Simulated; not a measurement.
# Se6PdNb, r2SCAN +U: a self-consistent calculation at fixed positions

Program: an electronic-structure code (development build), plane waves with its own PAW datasets. The cell is a known structure type with other elements put in, at an estimated volume. It was generated, and needn't be a real material.

## Input

Lengths are in Å, energies in eV and positions fractional. Keys for the starting density, mixing and convergence are left out.

```yaml
crystal:
  lattice:
    - [3.15270801, 5.46064358, 0.0]
    - [-3.15270801, 5.46064358, 0.0]
    - [0.0, -3.64042939, 5.8128679]
  atoms:
    - { symbol: Se, position: [0.244, 0.624, 0.775] }
    - { symbol: Se, position: [0.907, 0.244, 0.775] }
    - { symbol: Se, position: [0.624, 0.907, 0.775] }
    - { symbol: Se, position: [0.756, 0.376, 0.225] }
    - { symbol: Se, position: [0.093, 0.756, 0.225] }
    - { symbol: Se, position: [0.376, 0.093, 0.225] }
    - { symbol: Pd, position: [0.0, 0.0, 0.0] }
    - { symbol: Nb, position: [0.5, 0.5, 0.5] }
kpoints:
  mp_grid: { grid: [4, 4, 3], shift: [0.5, 0.5, 0.0] }
magnetization:
  spin_polarized: false
scf:
  occupations: { method: fermi_dirac }
  lower_state_search: "off"
hamiltonian:
  pseudopotentials: { kind: paw }
  xc: r2scan
  hubbard:
    projectors: atomic
    sites:
      - { species: Nb, l: d, u_eff: 1.69 }
      - { species: Pd, l: d, u_eff: 2.3 }
basis:
  ecutwfc: 500
```

## Result

- Free energy: -44414.8375 eV per cell, -5551.8547 eV per atom (its zero depends on the PAW datasets)
- Energy extrapolated to zero smearing: -44414.6987 eV per cell
- Valence electrons: 127
- k-points at the start of the run: 24
- Spin: not polarised

Electrons near each atom are the smooth valence density's integral over a sphere (radii in Å: Se 1.40, Pd 1.40, Nb 1.40). The spheres may overlap, only waves up to 11 Å⁻¹ are summed, and the values aren't ionic charges.

| Atom | Electrons |
|---|---|
| Se 1 | 14.95 |
| Se 2 | 14.96 |
| Se 3 | 14.95 |
| Se 4 | 14.95 |
| Se 5 | 14.96 |
| Se 6 | 14.95 |
| Pd 7 | 17.96 |
| Nb 8 | 11.14 |

Eigenvalues of the Hubbard occupation matrices (for one spin):

- Pd 7 4d: 0.88 0.88 0.99 0.99 0.99
- Nb 8 4d: 0.48 0.49 0.50 0.66 0.66

Long-wave Fourier components of the smooth valence density, as its integral over the cell times exp(-iG·r), in electrons:

| h k l | d, Å | Re | Im |
|---|---|---|---|
| 0 0 1 | 5.813 | 18.5 | 0.00 |
| 0 1 0 | 5.211 | 9.63 | 0.00 |
| 1 0 0 | 5.211 | 9.63 | 0.00 |
| 1 1 -1 | 5.211 | 9.62 | 0.00 |
| 0 1 -1 | 4.628 | 31.4 | 0.00 |
| 1 0 -1 | 4.628 | 31.4 | 0.00 |
| 1 1 0 | 4.628 | 31.4 | 0.00 |
| 0 1 1 | 3.407 | 14.9 | 0.00 |
| 1 0 1 | 3.407 | 14.8 | 0.00 |
| 1 1 -2 | 3.407 | 14.9 | 0.00 |
| 1 2 -1 | 3.153 | -13.4 | 0.00 |
| 1 -1 0 | 3.153 | -13.4 | 0.00 |
| 2 1 -1 | 3.153 | -13.4 | 0.00 |
| 0 1 -2 | 2.939 | 3.34 | 0.00 |

This state isn't known to be the ground state.
